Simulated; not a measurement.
# Ge2ZnI5Te, r2SCAN: a self-consistent calculation at fixed positions

Program: an electronic-structure code (development build), plane waves with its own PAW datasets. The cell is a crystal's, with a point defect. It was generated, and needn't be a real material.

## Input

Lengths are in Å, energies in eV and positions fractional. Keys for the starting density, mixing and convergence are left out.

```yaml
crystal:
  lattice:
    - [0.057942, 6.141399, 0.090889]
    - [5.487105, -3.01736, -0.045317]
    - [1.431537, -0.139324, -10.192986]
  atoms:
    - { symbol: Ge, position: [0.159075, 0.332377, 0.747639] }
    - { symbol: Ge, position: [0.846759, 0.673515, 0.22267] }
    - { symbol: Zn, position: [0.954895, 0.979275, 0.011937] }
    - { symbol: I, position: [0.515832, 0.992146, 0.715026] }
    - { symbol: I, position: [0.553073, 0.067855, 0.277358] }
    - { symbol: I, position: [0.304477, 0.572031, 0.070965] }
    - { symbol: I, position: [0.733768, 0.405299, 0.92421] }
    - { symbol: Te, position: [0.172996, 0.36558, 0.413853] }
    - { symbol: I, position: [0.770923, 0.609317, 0.575361] }
kpoints:
  mp_grid: { grid: [4, 4, 2], shift: [0.5, 0.5, 0.5] }
magnetization:
  spin_polarized: true
scf:
  occupations: { method: gaussian, width: 0.0255 }
hamiltonian:
  pseudopotentials: { kind: paw }
  xc: r2scan
total_charge: 1
basis:
  ecutwfc: 500
```

## Result

- Free energy: -56566.6983 eV per cell, -6285.1887 eV per atom (its zero depends on the PAW datasets)
- Energy extrapolated to zero smearing: -56566.6976 eV per cell
- Valence electrons: 140
- k-points at the start of the run: 16
- Spin: collinear
- Total spin moment of the cell: about 1.6 μB

Electrons near each atom are the smooth valence density's integral over a sphere (radii in Å: Ge 1.40, Zn 1.40, I 1.40, Te 1.40). The spheres may overlap, only waves up to 11 Å⁻¹ are summed, and the values aren't ionic charges. The spin moments are the program's own, from other spheres that don't overlap.

| Atom | Electrons | Spin moment, μB |
|---|---|---|
| Ge 1 | 12.10 | -0.02 |
| Ge 2 | 12.22 | 0.00 |
| Zn 3 | 10.82 | -0.01 |
| I 4 | 14.90 | -0.17 |
| I 5 | 14.91 | 0.09 |
| I 6 | 14.94 | 0.10 |
| I 7 | 14.92 | -0.15 |
| Te 8 | 13.69 | 1.23 |
| I 9 | 14.92 | 0.24 |

Long-wave Fourier components of the smooth valence density, as its integral over the cell times exp(-iG·r), in electrons:

| h k l | d, Å | Re | Im |
|---|---|---|---|
| 0 0 1 | 10.190 | 8.83 | -0.81 |
| 0 1 0 | 5.461 | -18.2 | -6.11 |
| 1 0 0 | 5.405 | -2.47 | 12.0 |
| 1 -1 0 | 5.299 | -2.88 | 4.12 |
| 0 1 1 | 5.120 | 10.9 | 2.53 |
| 0 0 2 | 5.095 | -7.30 | -6.57 |
| 1 -1 -1 | 4.892 | -0.33 | 2.98 |
| 1 0 1 | 4.862 | 2.77 | -0.88 |
| 1 0 -1 | 4.692 | 5.03 | 3.83 |
| 0 1 -1 | 4.556 | -11.4 | 3.51 |
| 1 -1 1 | 4.532 | -2.01 | -0.56 |
| 0 1 2 | 4.015 | 4.44 | 6.12 |
| 1 -1 -2 | 3.857 | 24.2 | 8.14 |
| 1 0 2 | 3.789 | 20.9 | 3.73 |

This state isn't known to be the ground state.
